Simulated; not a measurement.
# Nd2Cu2Si2, r2SCAN +U: a self-consistent calculation at fixed positions

Program: an electronic-structure code (development build), plane waves with its own PAW datasets. The cell is strained, with displaced atoms. It was generated, and needn't be a real material.

## Input

Lengths are in Å, energies in eV and positions fractional. Keys for the starting density, mixing and convergence are left out.

```yaml
crystal:
  lattice:
    - [4.305268, 0.030661, 0.029772]
    - [-2.12608, 3.668629, -0.034526]
    - [0.055315, -0.042136, 7.923657]
  atoms:
    - { symbol: Nd, position: [0.991489, 0.001601, 0.996161], spin: 3.0 }
    - { symbol: Nd, position: [0.993257, 0.96802, 0.483141], spin: -3.0 }
    - { symbol: Cu, position: [0.326925, 0.655174, 0.245517], spin: 1.0 }
    - { symbol: Cu, position: [0.661119, 0.321739, 0.750825], spin: -1.0 }
    - { symbol: Si, position: [0.339397, 0.67327, 0.741401] }
    - { symbol: Si, position: [0.650494, 0.34618, 0.263664] }
kpoints:
  mp_grid: { grid: [5, 5, 3], shift: [0.5, 0.5, 0.0] }
magnetization:
  spin_polarized: true
scf:
  occupations: { method: fermi_dirac }
hamiltonian:
  pseudopotentials: { kind: paw }
  xc: r2scan
  hubbard:
    projectors: all-electron-ortho-atomic
    sites:
      - { species: Cu, l: d, u_eff: 1.59 }
      - { species: Nd, l: f, u_eff: 3.44 }
basis:
  ecutwfc: 500
```

## Result

- Free energy: -29233.8087 eV per cell, -4872.3015 eV per atom (its zero depends on the PAW datasets)
- Energy extrapolated to zero smearing: -29233.7837 eV per cell
- Valence electrons: 74
- k-points at the start of the run: 38
- Spin: collinear
- Total spin moment of the cell: about 0.1 μB

Electrons near each atom are the smooth valence density's integral over a sphere (radii in Å: Nd 1.40, Cu 1.40, Si 1.40). The spheres may overlap, only waves up to 11 Å⁻¹ are summed, and the values aren't ionic charges. The spin moments are the program's own, from other spheres that don't overlap.

| Atom | Electrons | Spin moment, μB |
|---|---|---|
| Nd 1 | 11.42 | 3.08 |
| Nd 2 | 11.46 | -3.03 |
| Cu 3 | 18.69 | 0.00 |
| Cu 4 | 18.64 | 0.00 |
| Si 5 | 3.37 | 0.00 |
| Si 6 | 3.46 | 0.00 |

Long-wave Fourier components of the smooth valence density, as its integral over the cell times exp(-iG·r), in electrons:

| h k l | d, Å | Re | Im |
|---|---|---|---|
| 0 0 1 | 7.923 | 0.18 | -0.97 |
| 0 0 2 | 3.961 | -19.3 | 1.67 |
| 1 0 0 | 3.740 | -1.53 | 0.14 |
| 1 -1 0 | 3.693 | -1.32 | -0.38 |
| 0 1 0 | 3.683 | -1.63 | 0.52 |
| 1 0 1 | 3.391 | -24.2 | -1.82 |
| 1 0 -1 | 3.374 | 24.0 | 1.24 |
| 1 -1 1 | 3.370 | 23.5 | 0.22 |
| 0 1 -1 | 3.354 | -24.0 | -2.71 |
| 0 1 1 | 3.326 | 24.0 | 0.31 |
| 1 -1 -1 | 3.325 | -23.6 | 3.76 |
| 1 0 2 | 2.729 | 24.8 | 2.77 |
| 1 -1 2 | 2.725 | 27.0 | 0.83 |
| 0 1 -2 | 2.712 | 24.9 | 0.27 |

This state isn't known to be the ground state. An open f shell has many self-consistent states, and a run often ends in a higher one.
